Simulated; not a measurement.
# NdCuGa3Cl4Be2, PBEsol: a self-consistent calculation at fixed positions

Program: an electronic-structure code (development build), plane waves with its own PAW datasets. The cell is a stack of two films. It was generated, and needn't be a real material.

## Input

Lengths are in Å, energies in eV and positions fractional. Keys for the starting density, mixing and convergence are left out.

```yaml
crystal:
  lattice:
    - [4.783747, -0.006446, -0.005385]
    - [0.006407, -4.759001, -0.006071]
    - [-0.011854, 0.013444, 10.582468]
  atoms:
    - { symbol: Nd, position: [0.602366, 0.823149, 0.355581] }
    - { symbol: Cu, position: [0.103228, 0.317916, 0.264142] }
    - { symbol: Ga, position: [0.609172, 0.816727, 0.039282] }
    - { symbol: Ga, position: [0.098158, 0.805441, 0.154481] }
    - { symbol: Ga, position: [0.613739, 0.292123, 0.15546] }
    - { symbol: Cl, position: [0.433603, 0.467721, 0.829974] }
    - { symbol: Cl, position: [0.015882, 0.479571, 0.568212] }
    - { symbol: Cl, position: [0.457897, 0.992142, 0.568826] }
    - { symbol: Cl, position: [0.030629, 0.978823, 0.828063] }
    - { symbol: Be, position: [0.223558, 0.719633, 0.68323] }
    - { symbol: Be, position: [0.223615, 0.244529, 0.690668] }
kpoints:
  mp_grid: { grid: [4, 4, 2], shift: [0.0, 0.5, 0.5] }
magnetization:
  spin_polarized: false
scf:
  occupations: { method: fermi_dirac }
  lower_state_search: "off"
hamiltonian:
  pseudopotentials: { kind: paw }
  xc: pbesol
basis:
  ecutwfc: 420
```

## Result

- Free energy: -29481.0830 eV per cell, -2680.0985 eV per atom (its zero depends on the PAW datasets)
- Energy extrapolated to zero smearing: -29480.6706 eV per cell
- Valence electrons: 104
- k-points at the start of the run: 16
- Spin: not polarised

Electrons near each atom are the smooth valence density's integral over a sphere (radii in Å: Nd 1.40, Cu 1.40, Ga 1.40, Cl 1.28, Be 1.31). The spheres may overlap, only waves up to 11 Å⁻¹ are summed, and the values aren't ionic charges.

| Atom | Electrons |
|---|---|
| Nd 1 | 11.58 |
| Cu 2 | 18.36 |
| Ga 3 | 11.93 |
| Ga 4 | 11.94 |
| Ga 5 | 11.93 |
| Cl 6 | 6.22 |
| Cl 7 | 6.33 |
| Cl 8 | 6.38 |
| Cl 9 | 6.21 |
| Be 10 | 2.39 |
| Be 11 | 2.51 |

Long-wave Fourier components of the smooth valence density, as its integral over the cell times exp(-iG·r), in electrons:

| h k l | d, Å | Re | Im |
|---|---|---|---|
| 0 0 1 | 10.582 | 9.69 | -32.2 |
| 0 0 2 | 5.291 | -18.8 | -13.9 |
| 1 0 0 | 4.784 | -1.41 | -3.79 |
| 0 1 0 | 4.759 | 2.71 | 2.38 |
| 1 0 -1 | 4.363 | -6.32 | 10.5 |
| 1 0 1 | 4.355 | -2.35 | 0.40 |
| 0 1 -1 | 4.344 | 8.60 | 4.00 |
| 0 1 1 | 4.336 | -3.03 | 7.51 |
| 1 0 -2 | 3.553 | -18.6 | 15.5 |
| 1 0 2 | 3.545 | -17.1 | 13.6 |
| 0 1 -2 | 3.543 | 8.91 | 20.7 |
| 0 1 2 | 3.534 | 8.63 | 20.0 |
| 0 0 3 | 3.527 | -9.84 | 7.71 |
| 1 1 0 | 3.378 | -13.5 | -3.22 |

This state isn't known to be the ground state.
